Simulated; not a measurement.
# Rb2NaCrF6, r2SCAN +U: a self-consistent calculation at fixed positions

Program: an electronic-structure code (development build), plane waves with its own PAW datasets. The cell is a slab in vacuum. It was generated, and needn't be a real material.

## Input

Lengths are in Å, energies in eV and positions fractional. Keys for the starting density, mixing and convergence are left out.

```yaml
crystal:
  lattice:
    - [5.92007, 0.0, 0.0]
    - [2.90743, 5.116713, 0.0]
    - [0.0, 0.0, 15.594491]
  atoms:
    - { symbol: Rb, position: [0.391064, 0.387226, 0.121971], spin: 0.0 }
    - { symbol: Rb, position: [0.071955, 0.020157, 0.286835], spin: 0.0 }
    - { symbol: Na, position: [0.695046, 0.717997, 0.210958], spin: 0.0 }
    - { symbol: Cr, position: [0.046061, 0.052921, 0.046559], spin: 3.0 }
    - { symbol: F, position: [0.54271, 0.534477, 0.285144], spin: 0.0 }
    - { symbol: F, position: [0.878217, 0.364139, 0.11693], spin: 0.0 }
    - { symbol: F, position: [0.882403, 0.869041, 0.112438], spin: 0.0 }
    - { symbol: F, position: [0.531818, 0.064156, 0.279679], spin: 0.0 }
    - { symbol: F, position: [0.355092, 0.897932, 0.114891], spin: 0.0 }
    - { symbol: F, position: [0.142247, 0.509449, 0.285195], spin: 0.0 }
kpoints:
  mp_grid: { grid: [4, 4, 1], shift: [0.0, 0.5, 0.0] }
magnetization:
  spin_polarized: true
scf:
  occupations: { method: methfessel_paxton, width: 0.0322 }
hamiltonian:
  pseudopotentials: { kind: paw }
  xc: r2scan
  hubbard:
    projectors: all-electron-ortho-atomic
    sites: [{ species: Cr, l: d, u_eff: 2.89 }]
basis:
  ecutwfc: 500
```

## Result

- Free energy: -16289.0373 eV per cell, -1628.9037 eV per atom (its zero depends on the PAW datasets)
- Energy extrapolated to zero smearing: -16289.0372 eV per cell
- Valence electrons: 83
- k-points at the start of the run: 8
- Spin: collinear
- Total spin moment of the cell: about 3.0 μB

Electrons near each atom are the smooth valence density's integral over a sphere (radii in Å: Rb 1.40, Na 1.40, Cr 1.40, F 0.96). The spheres may overlap, only waves up to 11 Å⁻¹ are summed, and the values aren't ionic charges. The spin moments are the program's own, from other spheres that don't overlap.

| Atom | Electrons | Spin moment, μB |
|---|---|---|
| Rb 1 | 7.46 | 0.00 |
| Rb 2 | 7.45 | 0.00 |
| Na 3 | 8.59 | 0.00 |
| Cr 4 | 13.20 | 2.97 |
| F 5 | 6.60 | -0.30 |
| F 6 | 6.73 | -0.01 |
| F 7 | 6.71 | 0.02 |
| F 8 | 6.61 | -0.27 |
| F 9 | 6.73 | -0.01 |
| F 10 | 6.52 | -0.44 |

Eigenvalues of the Hubbard occupation matrices (spin up; spin down):

- Cr 4 3d: 0.17 0.96 0.98 0.98 0.99; 0.04 0.04 0.05 0.07 0.10

Long-wave Fourier components of the smooth valence density, as the integral over the cell of the density times exp(-iG·r), in electrons:

| h k l | d, Å | Re | Im |
|---|---|---|---|
| 0 0 1 | 15.595 | 30.6 | -61.5 |
| 0 0 2 | 7.797 | -19.8 | -27.4 |
| 0 0 3 | 5.198 | 2.63 | -3.71 |
| 1 0 0 | 5.147 | 6.11 | -1.19 |
| 0 1 0 | 5.117 | 9.45 | 1.83 |
| 1 1 0 | 5.101 | 6.10 | -8.49 |
| 1 0 1 | 4.888 | 12.1 | 1.79 |
| 1 0 -1 | 4.888 | 9.81 | -2.38 |
| 0 1 1 | 4.862 | 15.1 | -2.76 |
| 0 1 -1 | 4.862 | 6.72 | -0.20 |
| 1 1 1 | 4.849 | 4.11 | -7.16 |
| 1 1 -1 | 4.849 | 11.0 | -8.94 |
| 1 0 2 | 4.296 | 18.2 | -10.8 |
| 1 0 -2 | 4.296 | 11.0 | 1.91 |

This state isn't known to be the ground state.
